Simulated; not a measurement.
# SbF6NaBa4Fe2Mo2O12, a composed functional: a self-consistent calculation at fixed positions

Program: an electronic-structure code (development build), plane waves with its own PAW datasets. The cell is a stack of two films. It was generated, and needn't be a real material.

## Input

Lengths are in Å, energies in eV and positions fractional. Keys for the starting density, mixing and convergence are left out.

```yaml
crystal:
  lattice:
    - [5.678884, -0.031596, 0.088222]
    - [2.866805, -5.062411, 0.080133]
    - [0.222222, -0.104772, 14.451285]
  atoms:
    - { symbol: Sb, position: [0.224953, 0.680079, 0.123782] }
    - { symbol: F, position: [0.348852, 0.832384, 0.04465] }
    - { symbol: F, position: [0.520899, 0.509016, 0.187123] }
    - { symbol: F, position: [0.082255, 0.537628, 0.193572] }
    - { symbol: F, position: [0.931177, 0.829841, 0.043805] }
    - { symbol: F, position: [0.070073, 0.966013, 0.196395] }
    - { symbol: F, position: [0.354607, 0.390689, 0.052981] }
    - { symbol: Na, position: [0.878342, 0.335834, 0.283135] }
    - { symbol: Ba, position: [0.123358, 0.392088, 0.460726] }
    - { symbol: Ba, position: [0.44378, 0.716358, 0.776305] }
    - { symbol: Ba, position: [0.7665, 0.04736, 0.618209] }
    - { symbol: Ba, position: [0.134513, 0.379649, 0.935094] }
    - { symbol: Fe, position: [0.453389, 0.711113, 0.53617] }
    - { symbol: Fe, position: [0.773481, 0.038576, 0.853205] }
    - { symbol: Mo, position: [0.807964, 0.036433, 0.384852] }
    - { symbol: Mo, position: [0.126887, 0.38849, 0.698378] }
    - { symbol: O, position: [0.603174, 0.373815, 0.454906] }
    - { symbol: O, position: [0.949979, 0.703549, 0.776452] }
    - { symbol: O, position: [0.294396, 0.532324, 0.625048] }
    - { symbol: O, position: [0.608337, 0.879991, 0.94002] }
    - { symbol: O, position: [0.300392, 0.053518, 0.618632] }
    - { symbol: O, position: [0.617853, 0.372472, 0.940674] }
    - { symbol: O, position: [0.632337, 0.872172, 0.450851] }
    - { symbol: O, position: [0.951478, 0.226144, 0.773117] }
    - { symbol: O, position: [0.107192, 0.899698, 0.461129] }
    - { symbol: O, position: [0.451757, 0.197883, 0.766032] }
    - { symbol: O, position: [0.792276, 0.534749, 0.613975] }
    - { symbol: O, position: [0.125073, 0.863614, 0.930506] }
kpoints:
  mp_grid: { grid: [4, 4, 2], shift: [0.5, 0.0, 0.0] }
magnetization:
  spin_polarized: false
scf:
  occupations: { method: fermi_dirac }
  lower_state_search: "off"
hamiltonian:
  pseudopotentials: { kind: paw }
  xc: { exchange: rpbe, correlation: pbe }
basis:
  ecutwfc: 420
```

## Result

- Free energy: -62404.8281 eV per cell, -2228.7439 eV per atom (its zero depends on the PAW datasets)
- Energy extrapolated to zero smearing: -62404.4392 eV per cell
- Valence electrons: 238
- k-points at the start of the run: 16
- Spin: not polarised

Electrons near each atom are the smooth valence density's integral over a sphere (radii in Å: Sb 1.40, F 0.96, Na 1.40, Ba 1.40, Fe 1.40, Mo 1.40, O 0.95). The spheres may overlap, only waves up to 11 Å⁻¹ are summed, and the values aren't ionic charges.

| Atom | Electrons |
|---|---|
| Sb 1 | 16.12 |
| F 2 | 6.85 |
| F 3 | 6.89 |
| F 4 | 6.91 |
| F 5 | 6.79 |
| F 6 | 6.84 |
| F 7 | 6.91 |
| Na 8 | 8.46 |
| Ba 9 | 7.42 |
| Ba 10 | 7.42 |
| Ba 11 | 7.45 |
| Ba 12 | 7.51 |
| Fe 13 | 15.79 |
| Fe 14 | 15.78 |
| Mo 15 | 13.18 |
| Mo 16 | 13.52 |
| O 17 | 5.63 |
| O 18 | 5.69 |
| O 19 | 5.76 |
| O 20 | 5.43 |
| O 21 | 5.67 |
| O 22 | 5.42 |
| O 23 | 5.65 |
| O 24 | 5.67 |
| O 25 | 5.69 |
| O 26 | 5.74 |
| O 27 | 5.66 |
| O 28 | 5.45 |

Long-wave Fourier components of the smooth valence density, as its integral over the cell times exp(-iG·r), in electrons:

| h k l | d, Å | Re | Im |
|---|---|---|---|
| 0 0 1 | 14.445 | -1.54 | 24.7 |
| 0 0 2 | 7.223 | 12.7 | -8.76 |
| 0 1 0 | 5.046 | -2.80 | 13.3 |
| 1 1 0 | 4.970 | 26.8 | 20.9 |
| 1 0 0 | 4.925 | 9.27 | -7.84 |
| 0 0 3 | 4.815 | -19.7 | -7.13 |
| 0 1 1 | 4.785 | 11.4 | 15.6 |
| 1 1 1 | 4.750 | 6.67 | -1.79 |
| 0 1 -1 | 4.743 | -8.90 | -0.35 |
| 1 0 1 | 4.690 | 3.66 | -21.2 |
| 1 1 -1 | 4.652 | 9.21 | 49.1 |
| 1 0 -1 | 4.634 | 13.0 | -4.00 |
| 0 1 2 | 4.164 | 31.8 | 60.4 |
| 1 1 2 | 4.161 | -1.21 | -1.43 |

This state isn't known to be the ground state.
